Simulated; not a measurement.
# Rh2Ni5CoN2, PBE with spin-orbit coupling: a self-consistent calculation at fixed positions

Program: an electronic-structure code (development build), plane waves with its own PAW datasets. The cell is a crystal's, with a point defect. It was generated, and needn't be a real material.

## Input

Lengths are in Å, energies in eV and positions fractional. Keys for the starting density, mixing and convergence are left out.

```yaml
crystal:
  lattice:
    - [7.644732, 0.017684, -0.00255]
    - [0.008842, 3.823002, -0.001783]
    - [-0.001275, -0.001783, 3.820225]
  atoms:
    - { symbol: Rh, position: [0.982152, 0.015581, 0.990185] }
    - { symbol: Rh, position: [0.489086, 0.008954, 0.007909] }
    - { symbol: Ni, position: [0.989191, 0.505915, 0.476698] }
    - { symbol: Ni, position: [0.520951, 0.500894, 0.511761] }
    - { symbol: Co, position: [0.262823, 0.99784, 0.493249] }
    - { symbol: Ni, position: [0.735805, 0.97268, 0.490578] }
    - { symbol: Ni, position: [0.264347, 0.517428, 0.967044] }
    - { symbol: Ni, position: [0.735179, 0.488825, 0.993336] }
    - { symbol: "N", position: [0.258044, 0.512063, 0.491941] }
    - { symbol: "N", position: [0.762929, 0.503277, 0.517584] }
kpoints:
  mp_grid: { grid: [3, 5, 5], shift: [0.0, 0.0, 0.5] }
magnetization:
  noncollinear: true
  spin_orbit: true
scf:
  occupations: { method: methfessel_paxton, width: 0.0157 }
hamiltonian:
  pseudopotentials: { kind: paw_fr }
  xc: pbe
basis:
  ecutwfc: 420
```

## Result

- Free energy: -47901.6509 eV per cell, -4790.1651 eV per atom (its zero depends on the PAW datasets)
- Energy extrapolated to zero smearing: -47901.6509 eV per cell
- Valence electrons: 151
- k-points at the start of the run: 38
- Spin: spinor wavefunctions, with every site's spin moment under 0.01 μB

Electrons near each atom are the smooth valence density's integral over a sphere (radii in Å: Rh 1.40, Ni 1.38, Co 1.39, N 1.02). The spheres may overlap, only waves up to 11 Å⁻¹ are summed, and the values aren't ionic charges.

| Atom | Electrons |
|---|---|
| Rh 1 | 16.15 |
| Rh 2 | 16.34 |
| Ni 3 | 18.22 |
| Ni 4 | 18.21 |
| Co 5 | 17.14 |
| Ni 6 | 18.23 |
| Ni 7 | 18.15 |
| Ni 8 | 18.23 |
| N 9 | 5.03 |
| N 10 | 5.25 |

Long-wave Fourier components of the smooth valence density, as its integral over the cell times exp(-iG·r), in electrons:

| h k l | d, Å | Re | Im |
|---|---|---|---|
| 1 0 0 | 7.645 | -5.76 | 5.07 |
| 0 1 0 | 3.823 | -13.4 | 2.41 |
| 2 0 0 | 3.822 | -11.3 | 3.19 |
| 0 0 1 | 3.820 | -11.3 | 1.54 |
| 1 1 0 | 3.426 | 0.54 | -1.93 |
| 1 0 -1 | 3.418 | -2.33 | -1.00 |
| 1 0 1 | 3.416 | 1.54 | -5.01 |
| 1 -1 0 | 3.413 | -0.52 | -1.27 |
| 2 1 0 | 2.709 | 0.95 | -0.03 |
| 0 1 -1 | 2.704 | 0.98 | -0.64 |
| 2 0 -1 | 2.703 | -0.68 | 7.49 |
| 2 0 1 | 2.701 | -0.74 | 1.62 |
| 0 1 1 | 2.701 | 0.95 | -7.84 |
| 2 -1 0 | 2.697 | 0.59 | 8.08 |

A later search on this cell and these settings reached a state 20 meV per atom lower, so the state above isn't the ground state.
